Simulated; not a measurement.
# P2Cu3K3, PBE: a self-consistent calculation at fixed positions

Program: an electronic-structure code (development build), plane waves with its own PAW datasets. The cell is a slab in vacuum. It was generated, and needn't be a real material.

## Input

Lengths are in Å, energies in eV and positions fractional. Keys for the starting density, mixing and convergence are left out.

```yaml
crystal:
  lattice:
    - [5.87368, 0.0, 0.0]
    - [-2.954445, -7.069391, 0.0]
    - [0.0, 0.0, 21.47976634]
  atoms:
    - { symbol: P, position: [0.027507, 0.118288, 0.54319912] }
    - { symbol: P, position: [0.328361, 0.744319, 0.43130933] }
    - { symbol: Cu, position: [0.689398, 0.936275, 0.49017322] }
    - { symbol: Cu, position: [0.202022, 0.940935, 0.48788741] }
    - { symbol: Cu, position: [0.902897, 0.842749, 0.60427875] }
    - { symbol: K, position: [0.679382, 0.43869, 0.48833678] }
    - { symbol: K, position: [0.104416, 0.270793, 0.39572125] }
    - { symbol: K, position: [0.255631, 0.574213, 0.57998071] }
kpoints:
  mp_grid: { grid: [4, 3, 1], shift: [0.5, 0.0, 0.0] }
magnetization:
  spin_polarized: false
scf:
  occupations: { method: fermi_dirac }
  lower_state_search: "off"
hamiltonian:
  pseudopotentials: { kind: paw }
  xc: pbe
efield:
  axis: 3
  dipole_correction: true
  amplitude: -0.038
basis:
  ecutwfc: 420
```

## Result

- Free energy: -25998.9838 eV per cell, -3249.8730 eV per atom (its zero depends on the PAW datasets)
- Energy extrapolated to zero smearing: -25998.9056 eV per cell
- Valence electrons: 94
- k-points at the start of the run: 6
- Spin: not polarised

Electrons near each atom are the smooth valence density's integral over a sphere (radii in Å: P 1.39, Cu 1.40, K 1.40). The spheres may overlap, only waves up to 11 Å⁻¹ are summed, and the values aren't ionic charges.

| Atom | Electrons |
|---|---|
| P 1 | 4.46 |
| P 2 | 4.31 |
| Cu 3 | 18.43 |
| Cu 4 | 18.47 |
| Cu 5 | 18.18 |
| K 6 | 7.80 |
| K 7 | 7.80 |
| K 8 | 7.81 |

Long-wave Fourier components of the smooth valence density, as its integral over the cell times exp(-iG·r), in electrons:

| h k l | d, Å | Re | Im |
|---|---|---|---|
| 0 0 1 | 21.480 | -85.6 | 6.42 |
| 0 0 2 | 10.740 | 63.8 | -9.39 |
| 0 0 3 | 7.160 | -37.8 | 6.99 |
| 0 1 0 | 7.069 | 31.4 | 23.2 |
| 0 1 1 | 6.715 | -41.8 | -18.2 |
| 0 1 -1 | 6.715 | -18.2 | -23.2 |
| 0 1 2 | 5.905 | 44.5 | 11.4 |
| 0 1 -2 | 5.905 | 8.79 | 17.3 |
| 1 -1 0 | 5.429 | 16.1 | 3.26 |
| 1 0 0 | 5.419 | 17.2 | 0.28 |
| 0 0 4 | 5.370 | 17.1 | 0.43 |
| 1 -1 1 | 5.263 | -8.49 | 6.28 |
| 1 -1 -1 | 5.263 | -16.5 | -10.7 |
| 1 0 1 | 5.255 | -19.4 | 6.67 |

This state isn't known to be the ground state.
